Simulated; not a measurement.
# Ca2Pt2O6, PBE: a self-consistent calculation at fixed positions

Program: an electronic-structure code (development build), plane waves with its own PAW datasets. The cell is strained, with displaced atoms. It was generated, and needn't be a real material.

## Input

Lengths are in Å, energies in eV and positions fractional. Keys for the starting density, mixing and convergence are left out.

```yaml
crystal:
  lattice:
    - [3.112774, -0.002602, -0.001829]
    - [1.560516, -4.909075, 0.025834]
    - [0.0043, 0.039642, -7.297226]
  atoms:
    - { symbol: Ca, position: [0.237094, 0.503646, 0.746291] }
    - { symbol: Ca, position: [0.751974, 0.502776, 0.250703] }
    - { symbol: Pt, position: [0.984012, 0.005189, 0.000664] }
    - { symbol: Pt, position: [0.002315, 0.996153, 0.492326] }
    - { symbol: O, position: [0.924083, 0.143399, 0.74938] }
    - { symbol: O, position: [0.057931, 0.847686, 0.241858] }
    - { symbol: O, position: [0.618227, 0.76193, 0.956313] }
    - { symbol: O, position: [0.378435, 0.240474, 0.461266] }
    - { symbol: O, position: [0.387678, 0.238321, 0.038089] }
    - { symbol: O, position: [0.616033, 0.759546, 0.544568] }
kpoints:
  mp_grid: { grid: [6, 4, 3], shift: [0.0, 0.5, 0.5] }
magnetization:
  spin_polarized: false
scf:
  occupations: { method: fermi_dirac }
  lower_state_search: "off"
hamiltonian:
  pseudopotentials: { kind: paw }
  xc: pbe
basis:
  ecutwfc: 420
```

## Result

- Free energy: -32084.2705 eV per cell, -3208.4270 eV per atom (its zero depends on the PAW datasets)
- Energy extrapolated to zero smearing: -32084.2701 eV per cell
- Valence electrons: 92
- k-points at the start of the run: 36
- Spin: not polarised

Electrons near each atom are the smooth valence density's integral over a sphere (radii in Å: Ca 1.40, Pt 1.40, O 0.95). The spheres may overlap, only waves up to 11 Å⁻¹ are summed, and the values aren't ionic charges.

| Atom | Electrons |
|---|---|
| Ca 1 | 8.61 |
| Ca 2 | 8.63 |
| Pt 3 | 17.94 |
| Pt 4 | 17.77 |
| O 5 | 5.76 |
| O 6 | 5.81 |
| O 7 | 5.75 |
| O 8 | 5.75 |
| O 9 | 5.79 |
| O 10 | 5.75 |

Long-wave Fourier components of the smooth valence density, as the integral over the cell of the density times exp(-iG·r), in electrons:

| h k l | d, Å | Re | Im |
|---|---|---|---|
| 0 0 1 | 7.297 | 0.07 | -0.42 |
| 0 1 0 | 4.908 | 21.5 | 0.36 |
| 0 1 -1 | 4.093 | -2.55 | -0.10 |
| 0 1 1 | 4.052 | 3.50 | -0.92 |
| 0 0 2 | 3.648 | 18.8 | 0.28 |
| 1 1 0 | 2.969 | 15.5 | 1.47 |
| 1 0 0 | 2.966 | 16.4 | 1.39 |
| 0 1 -2 | 2.943 | 27.2 | -1.60 |
| 0 1 2 | 2.913 | 27.7 | 0.12 |
| 1 1 -1 | 2.752 | 3.54 | 1.35 |
| 1 0 1 | 2.752 | 4.10 | 0.78 |
| 1 1 1 | 2.748 | -3.15 | 0.26 |
| 1 0 -1 | 2.743 | -4.08 | 1.92 |
| 0 2 0 | 2.454 | 8.97 | -0.63 |

This state isn't known to be the ground state.
